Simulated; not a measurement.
# NiMn3N, PBEsol with spin-orbit coupling: a self-consistent calculation at fixed positions

Program: an electronic-structure code (development build), plane waves with its own PAW datasets. The cell is a known structure type with other elements put in, at an estimated volume. It was generated, and needn't be a real material.

## Input

Lengths are in Å, energies in eV and positions fractional. Keys for the starting density, mixing and convergence are left out.

```yaml
crystal:
  lattice:
    - [3.807673, 0.0, 0.0]
    - [0.0, 3.807673, 0.0]
    - [0.0, 0.0, 3.807673]
  atoms:
    - { symbol: Ni, position: [0.0, 0.0, 0.0], spin: 2, spin_axis: [0.0, 0.0, 1.0] }
    - { symbol: Mn, position: [0.0, 0.5, 0.5], spin: -4.5, spin_axis: [0.0, 0.0, 1.0] }
    - { symbol: Mn, position: [0.5, 0.0, 0.5], spin: 4.5, spin_axis: [0.0, 0.0, 1.0] }
    - { symbol: Mn, position: [0.5, 0.5, 0.0], spin: -4.5, spin_axis: [0.0, 0.0, 1.0] }
    - { symbol: "N", position: [0.5, 0.5, 0.5] }
kpoints:
  mp_grid: { grid: [5, 5, 5], shift: [0.0, 0.0, 0.0] }
magnetization:
  noncollinear: true
  spin_orbit: true
scf:
  occupations: { method: fermi_dirac }
hamiltonian:
  pseudopotentials: { kind: paw_fr }
  xc: pbesol
basis:
  ecutwfc: 420
```

## Result

- Free energy: -17791.5192 eV per cell, -3558.3038 eV per atom (its zero depends on the PAW datasets)
- Energy extrapolated to zero smearing: -17791.4321 eV per cell
- Valence electrons: 68
- k-points at the start of the run: 27
- Spin: spinor wavefunctions
- Total spin moment of the cell: about (0.0, 0.0, -2.3) μB

Electrons near each atom are the smooth valence density's integral over a sphere (radii in Å: Ni 1.38, Mn 1.40, N 1.02). The spheres may overlap, only waves up to 11 Å⁻¹ are summed, and the values aren't ionic charges. The spin moments are the program's own, under a smooth weight round each atom that overlaps its neighbours', so an atom can show some of a neighbour's spin and they needn't add up to the total.

| Atom | Electrons | Spin moment (x, y, z), μB |
|---|---|---|
| Ni 1 | 17.64 | 0.00, 0.00, -0.33 |
| Mn 2 | 15.20 | 0.00, 0.00, -2.19 |
| Mn 3 | 15.17 | 0.00, 0.00, 2.48 |
| Mn 4 | 15.20 | 0.00, 0.00, -2.19 |
| N 5 | 5.32 | 0.00, 0.00, -0.18 |

Long-wave Fourier components of the smooth valence density, as its integral over the cell times exp(-iG·r), in electrons:

| h k l | d, Å | Re | Im |
|---|---|---|---|
| 0 0 1 | 3.808 | -0.57 | 0.00 |
| 0 1 0 | 3.808 | -0.63 | 0.00 |
| 1 0 0 | 3.808 | -0.57 | 0.00 |
| 0 1 1 | 2.692 | 6.21 | 0.00 |
| 0 1 -1 | 2.692 | 6.21 | 0.00 |
| 1 0 1 | 2.692 | 6.20 | 0.00 |
| 1 0 -1 | 2.692 | 6.20 | 0.00 |
| 1 1 0 | 2.692 | 6.21 | 0.00 |
| 1 -1 0 | 2.692 | 6.21 | 0.00 |
| 1 1 1 | 2.198 | 33.3 | 0.00 |
| 1 1 -1 | 2.198 | 33.3 | 0.00 |
| 1 -1 1 | 2.198 | 33.3 | 0.00 |
| 1 -1 -1 | 2.198 | 33.3 | 0.00 |
| 0 0 2 | 1.904 | 33.2 | 0.00 |

A later search on this cell and these settings reached a lower state, so the state above isn't the ground state.
